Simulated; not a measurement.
# KLi, a composed functional: a self-consistent calculation at fixed positions

Program: an electronic-structure code (development build), plane waves with its own PAW datasets. The cell is a known structure type with other elements put in, at an estimated volume. It was generated, and needn't be a real material.

## Input

Lengths are in Å, energies in eV and positions fractional. Keys for the starting density, mixing and convergence are left out.

```yaml
crystal:
  lattice:
    - [0.0, 2.716506, 2.716506]
    - [2.716506, 0.0, 2.716506]
    - [2.716506, 2.716506, 0.0]
  atoms:
    - { symbol: K, position: [0.0, 0.0, 0.0] }
    - { symbol: Li, position: [0.5, 0.5, 0.5] }
kpoints:
  mp_grid: { grid: [6, 6, 6], shift: [0.0, 0.0, 0.0] }
magnetization:
  spin_polarized: false
scf:
  occupations: { method: fermi_dirac }
  lower_state_search: "off"
hamiltonian:
  pseudopotentials: { kind: paw }
  xc: { exchange: { slater: 0.23, pbe: 0.77 }, correlation: pbesol }
basis:
  ecutwfc: 420
```

## Result

- Free energy: -1728.0970 eV per cell, -864.0485 eV per atom (its zero depends on the PAW datasets)
- Energy extrapolated to zero smearing: -1728.0795 eV per cell
- Valence electrons: 12
- k-points at the start of the run: 16
- Spin: not polarised

Electrons near each atom are the smooth valence density's integral over a sphere (radii in Å: K 1.40, Li 1.40). The spheres may overlap, only waves up to 11 Å⁻¹ are summed, and the values aren't ionic charges.

| Atom | Electrons |
|---|---|
| K 1 | 8.05 |
| Li 2 | 2.68 |

Long-wave Fourier components of the smooth valence density, as its integral over the cell times exp(-iG·r), in electrons:

| h k l | d, Å | Re | Im |
|---|---|---|---|
| 0 0 1 | 3.137 | 3.35 | 0.00 |
| 0 1 0 | 3.137 | 3.35 | 0.00 |
| 1 0 0 | 3.137 | 3.35 | 0.00 |
| 1 1 1 | 3.137 | 3.35 | 0.00 |
| 0 1 1 | 2.716 | 6.17 | 0.00 |
| 1 0 1 | 2.716 | 6.17 | 0.00 |
| 1 1 0 | 2.716 | 6.17 | 0.00 |
| 1 2 1 | 1.921 | 4.19 | 0.00 |
| 2 1 1 | 1.921 | 4.19 | 0.00 |
| 0 1 -1 | 1.921 | 4.19 | 0.00 |
| 1 0 -1 | 1.921 | 4.19 | 0.00 |
| 1 1 2 | 1.921 | 4.19 | 0.00 |
| 1 -1 0 | 1.921 | 4.19 | 0.00 |
| 0 1 2 | 1.638 | 0.52 | 0.00 |

This state isn't known to be the ground state.
